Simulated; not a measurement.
# Pr2Ni2, PBE: a self-consistent calculation at fixed positions

Program: an electronic-structure code (development build), plane waves with its own PAW datasets. The cell is a known structure type with other elements put in, at an estimated volume. It was generated, and needn't be a real material.

## Input

Lengths are in Å, energies in eV and positions fractional. Keys for the starting density, mixing and convergence are left out.

```yaml
crystal:
  lattice:
    - [3.8846592, 0.0, 0.0]
    - [1.9423296, -5.32881079, 0.0]
    - [0.0, 0.0, -4.34016577]
  atoms:
    - { symbol: Pr, position: [0.14, 0.72, 0.75] }
    - { symbol: Pr, position: [0.86, 0.28, 0.25] }
    - { symbol: Ni, position: [0.428, 0.144, 0.75] }
    - { symbol: Ni, position: [0.572, 0.856, 0.25] }
kpoints:
  mp_grid: { grid: [5, 4, 4], shift: [0.0, 0.0, 0.5] }
magnetization:
  spin_polarized: true
scf:
  occupations: { method: fermi_dirac }
hamiltonian:
  pseudopotentials: { kind: paw }
  xc: pbe
basis:
  ecutwfc: 420
```

## Result

- Free energy: -25549.8594 eV per cell, -6387.4648 eV per atom (its zero depends on the PAW datasets)
- Energy extrapolated to zero smearing: -25549.6510 eV per cell
- Valence electrons: 62
- k-points at the start of the run: 22
- Spin: collinear
- Total spin moment of the cell: about 4.7 μB

Electrons near each atom are the smooth valence density's integral over a sphere (radii in Å: Pr 1.40, Ni 1.38). The spheres may overlap, only waves up to 11 Å⁻¹ are summed, and the values aren't ionic charges. The spin moments are the program's own, from other spheres that don't overlap.

| Atom | Electrons | Spin moment, μB |
|---|---|---|
| Pr 1 | 10.48 | 2.13 |
| Pr 2 | 10.48 | 2.13 |
| Ni 3 | 17.56 | -0.14 |
| Ni 4 | 17.56 | -0.14 |

Long-wave Fourier components of the smooth valence density, as its integral over the cell times exp(-iG·r), in electrons:

| h k l | d, Å | Re | Im |
|---|---|---|---|
| 0 1 0 | 5.329 | 16.7 | 0.00 |
| 1 0 0 | 3.650 | -17.6 | 0.00 |
| 1 1 0 | 3.650 | -17.5 | 0.00 |
| 0 1 1 | 3.365 | 9.80 | 0.00 |
| 0 1 -1 | 3.365 | -9.80 | 0.00 |
| 1 0 1 | 2.793 | 19.3 | 0.00 |
| 1 0 -1 | 2.793 | -19.3 | 0.00 |
| 1 1 1 | 2.793 | -19.3 | 0.00 |
| 1 1 -1 | 2.793 | 19.3 | 0.00 |
| 0 2 0 | 2.664 | -14.9 | 0.00 |
| 1 2 0 | 2.622 | -13.3 | 0.00 |
| 1 -1 0 | 2.622 | -13.3 | 0.00 |
| 0 2 1 | 2.271 | 24.9 | 0.00 |
| 0 2 -1 | 2.271 | -24.9 | 0.00 |

This state isn't known to be the ground state. An open f shell has many self-consistent states, and a run often ends in a higher one.
